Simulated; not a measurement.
# Mn2As2Zn, PBE: a self-consistent calculation at fixed positions

Program: an electronic-structure code (development build), plane waves with its own PAW datasets. The cell matches entry 1536588 of the Crystallography Open Database, at 1.020 times its volume per atom.

## Input

Lengths are in Å, energies in eV and positions fractional. Keys for the starting density, mixing and convergence are left out.

```yaml
crystal:
  lattice:
    - [4.125674, 0.0, 0.0]
    - [-2.062837, 3.57294, 0.0]
    - [0.0, 0.0, 6.614767]
  atoms:
    - { symbol: Mn, position: [0.3333, 0.6667, 0.36944] }
    - { symbol: Mn, position: [0.6667, 0.3333, 0.63056] }
    - { symbol: As, position: [0.3333, 0.6667, 0.76793] }
    - { symbol: As, position: [0.6667, 0.3333, 0.23207] }
    - { symbol: Zn, position: [0.0, 0.0, 0.0] }
kpoints:
  mp_grid: { grid: [5, 5, 3], shift: [0.0, 0.0, 0.5] }
magnetization:
  spin_polarized: false
scf:
  occupations: { method: fermi_dirac, width: 0.0768 }
  lower_state_search: "off"
hamiltonian:
  pseudopotentials: { kind: paw }
  xc: pbe
basis:
  ecutwfc: 420
```

## Result

- Free energy: -20826.4452 eV per cell, -4165.2890 eV per atom (its zero depends on the PAW datasets)
- Energy extrapolated to zero smearing: -20826.3487 eV per cell
- Valence electrons: 72
- k-points at the start of the run: 24
- Spin: not polarised

Electrons near each atom are the smooth valence density's integral over a sphere (radii in Å: Mn 1.40, As 1.40, Zn 1.40). The spheres may overlap, only waves up to 11 Å⁻¹ are summed, and the values aren't ionic charges.

| Atom | Electrons |
|---|---|
| Mn 1 | 14.26 |
| Mn 2 | 14.26 |
| As 3 | 14.06 |
| As 4 | 14.06 |
| Zn 5 | 10.93 |

Long-wave Fourier components of the smooth valence density, as its integral over the cell times exp(-iG·r), in electrons:

| h k l | d, Å | Re | Im |
|---|---|---|---|
| 0 0 1 | 6.615 | -4.78 | 0.00 |
| 1 0 0 | 3.573 | -13.4 | 0.00 |
| 0 1 0 | 3.573 | -13.4 | 0.00 |
| 1 -1 0 | 3.573 | -13.4 | 0.00 |
| 0 0 2 | 3.307 | -13.4 | 0.00 |
| 1 0 1 | 3.144 | 19.0 | 0.00 |
| 1 0 -1 | 3.144 | 10.4 | 0.00 |
| 0 1 1 | 3.144 | 10.4 | 0.00 |
| 0 1 -1 | 3.144 | 19.0 | 0.00 |
| 1 -1 1 | 3.144 | 10.4 | 0.00 |
| 1 -1 -1 | 3.144 | 19.0 | 0.00 |
| 0 1 2 | 2.427 | -2.36 | 0.00 |
| 0 1 -2 | 2.427 | 35.0 | 0.00 |
| 1 0 2 | 2.427 | 35.0 | 0.00 |

This state isn't known to be the ground state.
